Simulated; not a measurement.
# Ba2CaOsO6, a composed functional: a self-consistent calculation at fixed positions

Program: an electronic-structure code (development build), plane waves with its own PAW datasets. The cell is a slab in vacuum. It was generated, and needn't be a real material.

## Input

Lengths are in Å, energies in eV and positions fractional. Keys for the starting density, mixing and convergence are left out.

```yaml
crystal:
  lattice:
    - [5.868414, 0.0, 0.0]
    - [0.142147, 6.084305, 0.0]
    - [0.0, 0.0, 14.636023]
  atoms:
    - { symbol: Ba, position: [0.654587, 0.896754, 0.217707] }
    - { symbol: Ba, position: [0.093413, 0.399495, 0.2054] }
    - { symbol: Ca, position: [0.628429, 0.374666, 0.073215] }
    - { symbol: Os, position: [0.12019, 0.86575, 0.07368] }
    - { symbol: O, position: [0.329776, 0.121566, 0.081261] }
    - { symbol: O, position: [0.09053, 0.88244, 0.215878] }
    - { symbol: O, position: [0.879614, 0.65933, 0.06139] }
    - { symbol: O, position: [0.582881, 0.395189, 0.212562] }
    - { symbol: O, position: [0.352359, 0.656007, 0.065702] }
    - { symbol: O, position: [0.892667, 0.080502, 0.064305] }
kpoints:
  mp_grid: { grid: [3, 3, 1], shift: [0.5, 0.5, 0.0] }
magnetization:
  spin_polarized: false
scf:
  occupations: { method: gaussian, width: 0.0401 }
  lower_state_search: "off"
hamiltonian:
  pseudopotentials: { kind: paw }
  xc: { exchange: { pbe: 0.78, rpw86: 0.22 }, correlation: pbesol }
basis:
  ecutwfc: 420
```

## Result

- Free energy: -28608.9358 eV per cell, -2860.8936 eV per atom (its zero depends on the PAW datasets)
- Energy extrapolated to zero smearing: -28608.9258 eV per cell
- Valence electrons: 82
- k-points at the start of the run: 5
- Spin: not polarised

Electrons near each atom are the smooth valence density's integral over a sphere (radii in Å: Ba 1.40, Ca 1.40, Os 1.40, O 0.95). The spheres may overlap, only waves up to 11 Å⁻¹ are summed, and the values aren't ionic charges.

| Atom | Electrons |
|---|---|
| Ba 1 | 7.33 |
| Ba 2 | 7.33 |
| Ca 3 | 8.77 |
| Os 4 | 15.43 |
| O 5 | 5.60 |
| O 6 | 5.54 |
| O 7 | 5.65 |
| O 8 | 5.56 |
| O 9 | 5.65 |
| O 10 | 5.68 |

Long-wave Fourier components of the smooth valence density, as its integral over the cell times exp(-iG·r), in electrons:

| h k l | d, Å | Re | Im |
|---|---|---|---|
| 0 0 1 | 14.636 | 51.6 | -51.0 |
| 0 0 2 | 7.318 | 4.24 | -48.5 |
| 0 1 0 | 6.084 | 5.45 | 7.29 |
| 1 0 0 | 5.867 | 8.00 | -3.50 |
| 0 1 1 | 5.618 | 7.43 | 3.58 |
| 0 1 -1 | 5.618 | 1.65 | 8.55 |
| 1 0 1 | 5.446 | 5.44 | -7.95 |
| 1 0 -1 | 5.446 | 7.58 | -0.55 |
| 0 0 3 | 4.879 | -5.55 | -22.3 |
| 0 1 2 | 4.678 | 6.74 | 0.36 |
| 0 1 -2 | 4.678 | -1.02 | 7.88 |
| 1 0 2 | 4.577 | -0.88 | -8.74 |
| 1 0 -2 | 4.577 | 7.62 | 1.50 |
| 1 1 0 | 4.273 | 18.6 | 4.32 |

This state isn't known to be the ground state.
